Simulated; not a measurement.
# Sc3SnSi, PBE: a self-consistent calculation at fixed positions

Program: an electronic-structure code (development build), plane waves with its own PAW datasets. The cell is a known structure type with other elements put in, at an estimated volume. It was generated, and needn't be a real material.

## Input

Lengths are in Å, energies in eV and positions fractional. Keys for the starting density, mixing and convergence are left out.

```yaml
crystal:
  lattice:
    - [4.703798, 0.0, 0.0]
    - [0.0, 4.703798, 0.0]
    - [0.0, 0.0, 4.703798]
  atoms:
    - { symbol: Sc, position: [0.0, 0.5, 0.5] }
    - { symbol: Sc, position: [0.5, 0.0, 0.5] }
    - { symbol: Sc, position: [0.5, 0.5, 0.0] }
    - { symbol: Sn, position: [0.0, 0.0, 0.0] }
    - { symbol: Si, position: [0.5, 0.5, 0.5] }
kpoints:
  mp_grid: { grid: [4, 4, 4], shift: [0.5, 0.5, 0.5] }
magnetization:
  spin_polarized: false
scf:
  occupations: { method: fermi_dirac }
  lower_state_search: "off"
hamiltonian:
  pseudopotentials: { kind: paw }
  xc: pbe
basis:
  ecutwfc: 420
```

## Result

- Free energy: -13068.8325 eV per cell, -2613.7665 eV per atom (its zero depends on the PAW datasets)
- Energy extrapolated to zero smearing: -13068.7949 eV per cell
- Valence electrons: 51
- k-points at the start of the run: 4
- Spin: not polarised

Electrons near each atom are the smooth valence density's integral over a sphere (radii in Å: Sc 1.40, Sn 1.40, Si 1.40). The spheres may overlap, only waves up to 11 Å⁻¹ are summed, and the values aren't ionic charges.

| Atom | Electrons |
|---|---|
| Sc 1 | 9.80 |
| Sc 2 | 9.80 |
| Sc 3 | 9.80 |
| Sn 4 | 12.24 |
| Si 5 | 4.30 |

Long-wave Fourier components of the smooth valence density, as its integral over the cell times exp(-iG·r), in electrons:

| h k l | d, Å | Re | Im |
|---|---|---|---|
| 0 0 1 | 4.704 | -0.15 | 0.00 |
| 0 1 0 | 4.704 | -0.15 | 0.00 |
| 1 0 0 | 4.704 | -0.15 | 0.00 |
| 0 1 1 | 3.326 | 3.65 | 0.00 |
| 0 1 -1 | 3.326 | 3.65 | 0.00 |
| 1 0 1 | 3.326 | 3.65 | 0.00 |
| 1 0 -1 | 3.326 | 3.65 | 0.00 |
| 1 1 0 | 3.326 | 3.65 | 0.00 |
| 1 -1 0 | 3.326 | 3.65 | 0.00 |
| 1 1 1 | 2.716 | 23.9 | 0.00 |
| 1 1 -1 | 2.716 | 23.9 | 0.00 |
| 1 -1 1 | 2.716 | 23.9 | 0.00 |
| 1 -1 -1 | 2.716 | 23.9 | 0.00 |
| 0 0 2 | 2.352 | 21.6 | 0.00 |

This state isn't known to be the ground state.
